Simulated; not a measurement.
# Ru2ZnGeTe4, PBE: a self-consistent calculation at fixed positions

Program: an electronic-structure code (development build), plane waves with its own PAW datasets. The cell is a known structure type with other elements put in, then strained and with its atoms displaced. It was generated, and needn't be a real material.

## Input

Lengths are in Å, energies in eV and positions fractional. Keys for the starting density, mixing and convergence are left out.

```yaml
crystal:
  lattice:
    - [-3.760889, 3.784169, 3.313139]
    - [3.68691, -3.744167, 3.178141]
    - [3.840283, 3.823561, -3.265761]
  atoms:
    - { symbol: Ru, position: [0.495, 0.998462, 0.499972] }
    - { symbol: Ru, position: [0.002569, 0.507818, 0.505771] }
    - { symbol: Zn, position: [0.498063, 0.50436, 0.001117] }
    - { symbol: Ge, position: [0.006779, 0.012596, 0.995378] }
    - { symbol: Te, position: [0.952876, 0.947648, 0.349164] }
    - { symbol: Te, position: [0.053258, 0.410852, 0.001823] }
    - { symbol: Te, position: [0.597253, 0.598616, 0.649188] }
    - { symbol: Te, position: [0.410129, 0.055373, 0.020855] }
kpoints:
  mp_grid: { grid: [4, 4, 4], shift: [0.5, 0.5, 0.0] }
magnetization:
  spin_polarized: false
scf:
  occupations: { method: fermi_dirac }
  lower_state_search: "off"
hamiltonian:
  pseudopotentials: { kind: paw }
  xc: pbe
basis:
  ecutwfc: 420
```

## Result

- Free energy: -47284.7290 eV per cell, -5910.5911 eV per atom (its zero depends on the PAW datasets)
- Energy extrapolated to zero smearing: -47284.5742 eV per cell
- Valence electrons: 122
- k-points at the start of the run: 32
- Spin: not polarised

Electrons near each atom are the smooth valence density's integral over a sphere (radii in Å: Ru 1.40, Zn 1.40, Ge 1.40, Te 1.40). The spheres may overlap, only waves up to 11 Å⁻¹ are summed, and the values aren't ionic charges.

| Atom | Electrons |
|---|---|
| Ru 1 | 14.65 |
| Ru 2 | 14.65 |
| Zn 3 | 11.43 |
| Ge 4 | 13.65 |
| Te 5 | 14.16 |
| Te 6 | 14.23 |
| Te 7 | 14.16 |
| Te 8 | 14.19 |

Long-wave Fourier components of the smooth valence density, as its integral over the cell times exp(-iG·r), in electrons:

| h k l | d, Å | Re | Im |
|---|---|---|---|
| 0 0 1 | 5.407 | 6.37 | -1.20 |
| 1 -1 0 | 5.293 | 5.64 | -0.35 |
| 1 0 -1 | 4.972 | 5.80 | -1.31 |
| 1 0 0 | 4.968 | 4.61 | -1.24 |
| 0 1 -1 | 4.906 | 4.95 | 0.37 |
| 0 1 0 | 4.859 | 4.40 | 0.52 |
| 1 -1 1 | 3.803 | 15.0 | 2.24 |
| 1 -1 -1 | 3.762 | 17.8 | 0.77 |
| 1 1 -1 | 3.245 | 1.20 | -1.15 |
| 1 0 -2 | 3.031 | 0.69 | -29.3 |
| 1 0 1 | 3.029 | -1.23 | -24.9 |
| 0 1 -2 | 3.027 | -0.18 | -25.8 |
| 2 -1 0 | 3.014 | 0.33 | 25.9 |
| 2 -1 -1 | 3.005 | -0.72 | 26.4 |

This state isn't known to be the ground state.
